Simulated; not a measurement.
# Ni15CoAs16, a composed functional: a self-consistent calculation at fixed positions

Program: an electronic-structure code (development build), plane waves with its own PAW datasets. The cell is a crystal's, with a point defect. It was generated, and needn't be a real material.

## Input

Lengths are in Å, energies in eV and positions fractional. Keys for the starting density, mixing and convergence are left out.

```yaml
crystal:
  lattice:
    - [5.165661, 2.868032, -0.019263]
    - [-3.629121, 6.057094, -0.054594]
    - [-1.803387, 2.947333, 9.956832]
  atoms:
    - { symbol: Ni, position: [0.0186, 0.98651, 0.006849] }
    - { symbol: Ni, position: [0.995472, 0.489173, 0.007825] }
    - { symbol: Ni, position: [0.483366, 0.004602, 0.500424] }
    - { symbol: Ni, position: [0.497307, 0.736384, 0.995207] }
    - { symbol: Ni, position: [0.47948, 0.476716, 0.504509] }
    - { symbol: Ni, position: [0.506743, 0.270805, 0.000245] }
    - { symbol: Ni, position: [0.989633, 0.763225, 0.49987] }
    - { symbol: Ni, position: [0.97062, 0.243905, 0.498652] }
    - { symbol: Ni, position: [0.504337, 0.62086, 0.257048] }
    - { symbol: Ni, position: [0.486115, 0.149855, 0.246713] }
    - { symbol: Co, position: [0.007107, 0.878885, 0.239792] }
    - { symbol: Ni, position: [0.976372, 0.623948, 0.754718] }
    - { symbol: Ni, position: [0.01914, 0.3672, 0.240209] }
    - { symbol: Ni, position: [0.995223, 0.109723, 0.763337] }
    - { symbol: Ni, position: [0.501288, 0.870171, 0.752471] }
    - { symbol: Ni, position: [0.483552, 0.352269, 0.760614] }
    - { symbol: As, position: [0.180951, 0.174266, 0.141765] }
    - { symbol: As, position: [0.18824, 0.690605, 0.140096] }
    - { symbol: As, position: [0.665824, 0.192828, 0.633516] }
    - { symbol: As, position: [0.683459, 0.918704, 0.122257] }
    - { symbol: As, position: [0.698065, 0.683553, 0.633274] }
    - { symbol: As, position: [0.660346, 0.43298, 0.118313] }
    - { symbol: As, position: [0.162563, 0.930124, 0.637804] }
    - { symbol: As, position: [0.159119, 0.433391, 0.625068] }
    - { symbol: As, position: [0.828099, 0.558664, 0.376406] }
    - { symbol: As, position: [0.831889, 0.067182, 0.383927] }
    - { symbol: As, position: [0.356547, 0.576047, 0.877842] }
    - { symbol: As, position: [0.33676, 0.319287, 0.35682] }
    - { symbol: As, position: [0.302151, 0.054647, 0.877702] }
    - { symbol: As, position: [0.33696, 0.800183, 0.377204] }
    - { symbol: As, position: [0.847627, 0.304294, 0.861935] }
    - { symbol: As, position: [0.856577, 0.834076, 0.875105] }
kpoints:
  mp_grid: { grid: [3, 3, 2], shift: [0.5, 0.5, 0.0] }
magnetization:
  spin_polarized: false
scf:
  occupations: { method: fermi_dirac }
  lower_state_search: "off"
hamiltonian:
  pseudopotentials: { kind: paw }
  xc:
    exchange: { pbe: { weight: 1.0, kappa: 0.746, mu: 0.2512 } }
    correlation: { pbe: { weight: 1.0, beta: 0.0431 } }
basis:
  ecutwfc: 420
```

## Result

- Free energy: -171039.8018 eV per cell, -5344.9938 eV per atom (its zero depends on the PAW datasets)
- Energy extrapolated to zero smearing: -171039.5294 eV per cell
- Valence electrons: 527
- k-points at the start of the run: 10
- Spin: not polarised

Electrons near each atom are the smooth valence density's integral over a sphere (radii in Å: Ni 1.38, Co 1.39, As 1.40). The spheres may overlap, only waves up to 11 Å⁻¹ are summed, and the values aren't ionic charges.

| Atom | Electrons |
|---|---|
| Ni 1 | 18.69 |
| Ni 2 | 18.10 |
| Ni 3 | 18.14 |
| Ni 4 | 18.51 |
| Ni 5 | 18.26 |
| Ni 6 | 18.33 |
| Ni 7 | 18.38 |
| Ni 8 | 18.36 |
| Ni 9 | 18.60 |
| Ni 10 | 18.64 |
| Co 11 | 17.54 |
| Ni 12 | 18.57 |
| Ni 13 | 18.45 |
| Ni 14 | 18.94 |
| Ni 15 | 18.36 |
| Ni 16 | 18.29 |
| As 17 | 14.83 |
| As 18 | 14.61 |
| As 19 | 14.54 |
| As 20 | 14.40 |
| As 21 | 14.67 |
| As 22 | 14.70 |
| As 23 | 14.47 |
| As 24 | 14.43 |
| As 25 | 14.42 |
| As 26 | 14.55 |
| As 27 | 14.70 |
| As 28 | 14.74 |
| As 29 | 14.74 |
| As 30 | 14.42 |
| As 31 | 14.54 |
| As 32 | 14.73 |

Long-wave Fourier components of the smooth valence density, as its integral over the cell times exp(-iG·r), in electrons:

| h k l | d, Å | Re | Im |
|---|---|---|---|
| 0 0 1 | 9.983 | 5.45 | 0.91 |
| 0 1 0 | 6.686 | -0.01 | -4.16 |
| 0 1 1 | 6.621 | -4.44 | 10.4 |
| 1 0 0 | 5.905 | 2.29 | -3.66 |
| 1 0 -1 | 5.098 | 9.38 | -9.57 |
| 1 0 1 | 5.068 | -9.45 | 0.51 |
| 0 0 2 | 4.992 | -8.78 | 0.64 |
| 0 1 -1 | 4.880 | 2.91 | -4.20 |
| 0 1 2 | 4.805 | -0.80 | 5.77 |
| 1 -1 0 | 4.491 | 14.7 | -8.89 |
| 1 -1 -1 | 4.482 | 5.77 | 2.81 |
| 1 1 0 | 4.364 | 12.8 | 0.71 |
| 1 1 1 | 4.336 | 6.96 | -7.00 |
| 1 0 -2 | 3.825 | -2.00 | 11.9 |

This state isn't known to be the ground state.
